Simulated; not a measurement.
# Bi4As2S4, a composed functional: a self-consistent calculation at fixed positions

Program: an electronic-structure code (development build), plane waves with its own PAW datasets. The cell is a known structure type with other elements put in, then strained and with its atoms displaced. It was generated, and needn't be a real material.

## Input

Lengths are in Å, energies in eV and positions fractional. Keys for the starting density, mixing and convergence are left out.

```yaml
crystal:
  lattice:
    - [-0.022165, 4.085366, 0.045682]
    - [5.445147, -2.072776, 0.14924]
    - [-0.420423, 1.912598, -10.986446]
  atoms:
    - { symbol: Bi, position: [0.935698, 0.733435, 0.805844] }
    - { symbol: Bi, position: [0.041592, 0.273708, 0.17335] }
    - { symbol: Bi, position: [0.821034, 0.238253, 0.617321] }
    - { symbol: Bi, position: [0.139063, 0.755327, 0.394455] }
    - { symbol: As, position: [0.413706, 0.775742, 0.989912] }
    - { symbol: As, position: [0.562611, 0.209283, 0.020036] }
    - { symbol: S, position: [0.261684, 0.197816, 0.752462] }
    - { symbol: S, position: [0.787769, 0.80767, 0.229445] }
    - { symbol: S, position: [0.626751, 0.795989, 0.591829] }
    - { symbol: S, position: [0.422843, 0.228013, 0.414724] }
kpoints:
  mp_grid: { grid: [5, 4, 2], shift: [0.5, 0.0, 0.5] }
magnetization:
  spin_polarized: false
scf:
  occupations: { method: fermi_dirac }
  lower_state_search: "off"
hamiltonian:
  pseudopotentials: { kind: paw }
  xc: { exchange: r2scan, correlation: pbe }
basis:
  ecutwfc: 500
```

## Result

- Free energy: -62990.2292 eV per cell, -6299.0229 eV per atom (its zero depends on the PAW datasets)
- Energy extrapolated to zero smearing: -62990.2255 eV per cell
- Valence electrons: 114
- k-points at the start of the run: 20
- Spin: not polarised

Electrons near each atom are the smooth valence density's integral over a sphere (radii in Å: Bi 1.40, As 1.40, S 1.32). The spheres may overlap, only waves up to 11 Å⁻¹ are summed, and the values aren't ionic charges.

| Atom | Electrons |
|---|---|
| Bi 1 | 12.71 |
| Bi 2 | 12.79 |
| Bi 3 | 12.83 |
| Bi 4 | 12.63 |
| As 5 | 14.01 |
| As 6 | 14.17 |
| S 7 | 5.47 |
| S 8 | 5.32 |
| S 9 | 5.44 |
| S 10 | 5.31 |

Long-wave Fourier components of the smooth valence density, as its integral over the cell times exp(-iG·r), in electrons:

| h k l | d, Å | Re | Im |
|---|---|---|---|
| 0 0 1 | 10.989 | 9.86 | 0.86 |
| 0 0 2 | 5.494 | 8.68 | -5.18 |
| 0 1 0 | 5.424 | 8.78 | 0.08 |
| 0 1 -1 | 5.002 | 6.39 | -1.48 |
| 0 1 1 | 4.736 | -2.92 | -0.12 |
| 0 1 -2 | 4.000 | 35.5 | 0.95 |
| 1 -1 1 | 3.782 | 3.74 | 3.71 |
| 1 0 0 | 3.781 | 3.03 | 1.84 |
| 1 -1 0 | 3.779 | -16.1 | -2.86 |
| 0 1 2 | 3.733 | -24.8 | -1.32 |
| 1 0 1 | 3.722 | -26.1 | -3.32 |
| 0 0 3 | 3.663 | 12.7 | -6.72 |
| 1 0 -1 | 3.444 | -5.69 | -1.20 |
| 1 -1 2 | 3.403 | 1.73 | 2.47 |

This state isn't known to be the ground state.
